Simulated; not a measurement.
# WRe, BLYP: a self-consistent calculation at fixed positions

Program: an electronic-structure code (development build), plane waves with its own PAW datasets. The cell is a known structure type with other elements put in, at an estimated volume. It was generated, and needn't be a real material.

## Input

Lengths are in Å, energies in eV and positions fractional. Keys for the starting density, mixing and convergence are left out.

```yaml
crystal:
  lattice:
    - [1.5918971, 2.75724207, 0.0]
    - [-1.5918971, 2.75724207, 0.0]
    - [0.0, 0.0, 3.1123012]
  atoms:
    - { symbol: W, position: [0.0, 0.0, 0.0] }
    - { symbol: Re, position: [0.6667, 0.6666, 0.5] }
kpoints:
  mp_grid: { grid: [6, 6, 6], shift: [0.0, 0.0, 0.0] }
magnetization:
  spin_polarized: false
scf:
  occupations: { method: fermi_dirac, width: 0.0482 }
  lower_state_search: "off"
hamiltonian:
  pseudopotentials: { kind: paw }
  xc: blyp
basis:
  ecutwfc: 420
```

## Result

- Free energy: -21297.3023 eV per cell, -10648.6511 eV per atom (its zero depends on the PAW datasets)
- Energy extrapolated to zero smearing: -21297.2962 eV per cell
- Valence electrons: 29
- k-points at the start of the run: 52
- Spin: not polarised

Electrons near each atom are the smooth valence density's integral over a sphere (radii in Å: W 1.40, Re 1.40). The spheres may overlap, only waves up to 11 Å⁻¹ are summed, and the values aren't ionic charges.

| Atom | Electrons |
|---|---|
| W 1 | 13.66 |
| Re 2 | 14.84 |

Long-wave Fourier components of the smooth valence density, as its integral over the cell times exp(-iG·r), in electrons:

| h k l | d, Å | Re | Im |
|---|---|---|---|
| 0 0 1 | 3.112 | -0.94 | 0.00 |
| 0 1 0 | 2.757 | 2.96 | 6.60 |
| 1 0 0 | 2.757 | 2.97 | 6.60 |
| 1 1 0 | 2.757 | 2.97 | -6.60 |
| 0 1 1 | 2.064 | 6.62 | -4.20 |
| 0 1 -1 | 2.064 | 6.62 | -4.20 |
| 1 0 1 | 2.064 | 6.62 | -4.20 |
| 1 0 -1 | 2.064 | 6.62 | -4.20 |
| 1 1 1 | 2.064 | 6.62 | 4.20 |
| 1 1 -1 | 2.064 | 6.62 | 4.20 |
| 1 -1 0 | 1.592 | 4.85 | 0.00 |
| 1 2 0 | 1.592 | 4.85 | 0.00 |
| 2 1 0 | 1.592 | 4.85 | 0.00 |
| 0 0 2 | 1.556 | 4.39 | 0.00 |

This state isn't known to be the ground state.
